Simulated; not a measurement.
# Tl2Pd6Rb4, PBE: a self-consistent calculation at fixed positions

Program: an electronic-structure code (development build), plane waves with its own PAW datasets. The cell is a known structure type with other elements put in, then strained and with its atoms displaced. It was generated, and needn't be a real material.

## Input

Lengths are in Å, energies in eV and positions fractional. Keys for the starting density, mixing and convergence are left out.

```yaml
crystal:
  lattice:
    - [5.657251, -0.008059, 0.011285]
    - [-0.0096, 6.732258, -0.022145]
    - [0.018034, -0.02971, 8.962355]
  atoms:
    - { symbol: Tl, position: [0.243111, 0.548396, 0.580905] }
    - { symbol: Tl, position: [0.736543, 0.478076, 0.396801] }
    - { symbol: Pd, position: [0.236593, 0.186221, 0.755779] }
    - { symbol: Pd, position: [0.277442, 0.785529, 0.811663] }
    - { symbol: Pd, position: [0.769484, 0.794771, 0.209126] }
    - { symbol: Pd, position: [0.816854, 0.195189, 0.239273] }
    - { symbol: Pd, position: [0.990935, 0.99758, 0.018677] }
    - { symbol: Pd, position: [0.509243, 0.989614, 0.988906] }
    - { symbol: Rb, position: [0.25589, 0.962043, 0.376604] }
    - { symbol: Rb, position: [0.710228, 0.014268, 0.641874] }
    - { symbol: Rb, position: [0.224672, 0.515313, 0.137777] }
    - { symbol: Rb, position: [0.719279, 0.486815, 0.884858] }
kpoints:
  mp_grid: { grid: [3, 3, 2], shift: [0.5, 0.5, 0.0] }
magnetization:
  spin_polarized: false
scf:
  occupations: { method: fermi_dirac }
  lower_state_search: "off"
hamiltonian:
  pseudopotentials: { kind: paw }
  xc: pbe
basis:
  ecutwfc: 420
```

## Result

- Free energy: -77793.4258 eV per cell, -6482.7855 eV per atom (its zero depends on the PAW datasets)
- Energy extrapolated to zero smearing: -77793.2945 eV per cell
- Valence electrons: 170
- k-points at the start of the run: 10
- Spin: not polarised

Electrons near each atom are the smooth valence density's integral over a sphere (radii in Å: Tl 1.40, Pd 1.40, Rb 1.40). The spheres may overlap, only waves up to 11 Å⁻¹ are summed, and the values aren't ionic charges.

| Atom | Electrons |
|---|---|
| Tl 1 | 11.31 |
| Tl 2 | 11.42 |
| Pd 3 | 17.12 |
| Pd 4 | 17.30 |
| Pd 5 | 17.26 |
| Pd 6 | 17.35 |
| Pd 7 | 17.22 |
| Pd 8 | 17.17 |
| Rb 9 | 7.49 |
| Rb 10 | 7.50 |
| Rb 11 | 7.48 |
| Rb 12 | 7.47 |

Long-wave Fourier components of the smooth valence density, as its integral over the cell times exp(-iG·r), in electrons:

| h k l | d, Å | Re | Im |
|---|---|---|---|
| 0 0 1 | 8.962 | 27.1 | -3.07 |
| 0 1 0 | 6.732 | 31.0 | 5.53 |
| 1 0 0 | 5.657 | 4.38 | 0.33 |
| 0 1 -1 | 5.400 | 32.6 | 5.17 |
| 0 1 1 | 5.366 | 32.8 | 8.78 |
| 1 0 1 | 4.793 | 50.9 | -11.4 |
| 1 0 -1 | 4.775 | -48.7 | 16.1 |
| 0 0 2 | 4.481 | -17.6 | 2.06 |
| 1 -1 0 | 4.337 | -4.85 | 8.70 |
| 1 1 0 | 4.325 | 7.53 | -6.65 |
| 1 -1 1 | 3.915 | 10.0 | -2.85 |
| 1 1 -1 | 3.897 | -7.00 | 4.11 |
| 1 1 1 | 3.893 | 5.21 | -5.30 |
| 1 -1 -1 | 3.893 | -4.41 | 8.17 |

This state isn't known to be the ground state.
